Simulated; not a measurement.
# Ga4Te8Sr2, PBE: a self-consistent calculation at fixed positions

Program: an electronic-structure code (development build), plane waves with its own PAW datasets. The cell is a slab in vacuum. It was generated, and needn't be a real material.

## Input

Lengths are in Å, energies in eV and positions fractional. Keys for the starting density, mixing and convergence are left out.

```yaml
crystal:
  lattice:
    - [11.457187, 0.0, 0.0]
    - [0.03015, 6.63935, 0.0]
    - [0.0, 0.0, 17.863187]
  atoms:
    - { symbol: Ga, position: [0.008628, 0.147654, 0.046907] }
    - { symbol: Ga, position: [0.000548, 0.415027, 0.203078] }
    - { symbol: Ga, position: [0.490283, 0.433527, 0.206952] }
    - { symbol: Ga, position: [0.507225, 0.118034, 0.063578] }
    - { symbol: Te, position: [0.677482, 0.296687, 0.131425] }
    - { symbol: Te, position: [0.837374, 0.553345, 0.29525] }
    - { symbol: Te, position: [0.306691, 0.303098, 0.129174] }
    - { symbol: Te, position: [0.181971, 0.533694, 0.294599] }
    - { symbol: Te, position: [0.010479, 0.53355, 0.075124] }
    - { symbol: Te, position: [0.981027, 0.029347, 0.186282] }
    - { symbol: Te, position: [0.492856, 0.782861, 0.02126] }
    - { symbol: Te, position: [0.499957, 0.770971, 0.232542] }
    - { symbol: Sr, position: [0.742257, 0.043693, 0.28613] }
    - { symbol: Sr, position: [0.251521, 0.026913, 0.285376] }
kpoints:
  mp_grid: { grid: [2, 3, 1], shift: [0.0, 0.5, 0.0] }
magnetization:
  spin_polarized: false
scf:
  occupations: { method: fermi_dirac }
  lower_state_search: "off"
hamiltonian:
  pseudopotentials: { kind: paw }
  xc: pbe
basis:
  ecutwfc: 420
```

## Result

- Free energy: -78063.2946 eV per cell, -5575.9496 eV per atom (its zero depends on the PAW datasets)
- Energy extrapolated to zero smearing: -78063.1350 eV per cell
- Valence electrons: 200
- k-points at the start of the run: 4
- Spin: not polarised

Electrons near each atom are the smooth valence density's integral over a sphere (radii in Å: Ga 1.40, Te 1.40, Sr 1.40). The spheres may overlap, only waves up to 11 Å⁻¹ are summed, and the values aren't ionic charges.

| Atom | Electrons |
|---|---|
| Ga 1 | 11.78 |
| Ga 2 | 12.14 |
| Ga 3 | 12.12 |
| Ga 4 | 12.02 |
| Te 5 | 14.12 |
| Te 6 | 14.08 |
| Te 7 | 14.04 |
| Te 8 | 14.06 |
| Te 9 | 14.19 |
| Te 10 | 14.21 |
| Te 11 | 14.10 |
| Te 12 | 14.22 |
| Sr 13 | 7.96 |
| Sr 14 | 7.94 |

Long-wave Fourier components of the smooth valence density, as its integral over the cell times exp(-iG·r), in electrons:

| h k l | d, Å | Re | Im |
|---|---|---|---|
| 0 0 1 | 17.863 | 77.3 | -145 |
| 1 0 0 | 11.457 | 1.72 | -2.28 |
| 1 0 1 | 9.644 | -9.47 | -8.43 |
| 1 0 -1 | 9.644 | -7.91 | 5.23 |
| 0 0 2 | 8.932 | -47.1 | -65.1 |
| 1 0 2 | 7.044 | -9.97 | 3.45 |
| 1 0 -2 | 7.044 | -9.22 | -6.31 |
| 0 1 0 | 6.639 | -21.1 | -22.3 |
| 0 1 1 | 6.223 | -13.1 | 1.50 |
| 0 1 -1 | 6.223 | 20.5 | -45.1 |
| 0 0 3 | 5.954 | 0.54 | 7.88 |
| 1 1 0 | 5.756 | -15.2 | -10.8 |
| 1 -1 0 | 5.733 | -14.8 | 20.0 |
| 2 0 0 | 5.729 | 50.6 | 1.15 |

This state isn't known to be the ground state.
